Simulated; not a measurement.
# TiGaCo2, a composed functional: a self-consistent calculation at fixed positions

Program: an electronic-structure code (development build), plane waves with its own PAW datasets. The cell is strained, with displaced atoms. It was generated, and needn't be a real material.

## Input

Lengths are in Å, energies in eV and positions fractional. Keys for the starting density, mixing and convergence are left out.

```yaml
crystal:
  lattice:
    - [-0.002692, 2.801414, 2.841146]
    - [2.865938, -0.031547, 2.870001]
    - [2.826351, 2.790682, 0.00804]
  atoms:
    - { symbol: Ti, position: [0.524887, 0.480796, 0.493394], spin: 1.0 }
    - { symbol: Ga, position: [0.040711, 0.024604, 0.945154] }
    - { symbol: Co, position: [0.246362, 0.204998, 0.274007], spin: 3.0 }
    - { symbol: Co, position: [0.689173, 0.757298, 0.780995], spin: 3.0 }
kpoints:
  mp_grid: { grid: [6, 5, 6], shift: [0, 0, 0] }
magnetization:
  spin_polarized: true
scf:
  occupations: { method: fermi_dirac }
hamiltonian:
  pseudopotentials: { kind: paw }
  xc:
    exchange: hjs_pbesol
    correlation: pbesol
    exx: { coeff: 0.199, omega: 0.241 }
basis:
  ecutwfc: 420
```

## Result

- Free energy: -16430.8268 eV per cell, -4107.7067 eV per atom (its zero depends on the PAW datasets)
- Energy extrapolated to zero smearing: -16430.8105 eV per cell
- Valence electrons: 59
- k-points at the start of the run: 92
- Spin: collinear
- Total spin moment of the cell: about 1.0 μB

Electrons near each atom are the smooth valence density's integral over a sphere (radii in Å: Ti 1.40, Ga 1.40, Co 1.39). The spheres may overlap, only waves up to 11 Å⁻¹ are summed, and the values aren't ionic charges. The spin moments are the program's own, from other spheres that don't overlap.

| Atom | Electrons | Spin moment, μB |
|---|---|---|
| Ti 1 | 11.46 | -0.34 |
| Ga 2 | 12.91 | -0.02 |
| Co 3 | 17.30 | 0.94 |
| Co 4 | 17.35 | 0.87 |

Long-wave Fourier components of the smooth valence density, as the integral over the cell of the density times exp(-iG·r), in electrons:

| h k l | d, Å | Re | Im |
|---|---|---|---|
| 0 1 0 | 3.314 | 6.05 | -1.91 |
| 1 0 0 | 3.270 | -3.12 | -2.16 |
| 1 1 1 | 3.265 | 1.58 | -0.70 |
| 0 0 1 | 3.253 | 1.79 | 2.80 |
| 1 1 0 | 2.851 | -8.30 | -11.6 |
| 0 1 1 | 2.847 | -8.62 | 4.16 |
| 1 0 1 | 2.812 | -8.57 | -0.74 |
| 1 2 1 | 2.028 | 30.0 | 4.10 |
| 1 -1 0 | 2.015 | 29.6 | -0.48 |
| 0 1 -1 | 2.009 | 29.0 | 2.50 |
| 1 0 -1 | 2.002 | 27.8 | 2.04 |
| 2 1 1 | 1.995 | 28.9 | 3.58 |
| 1 1 2 | 1.986 | 30.3 | 1.64 |
| 0 2 1 | 1.729 | -3.26 | -1.23 |

This state isn't known to be the ground state.
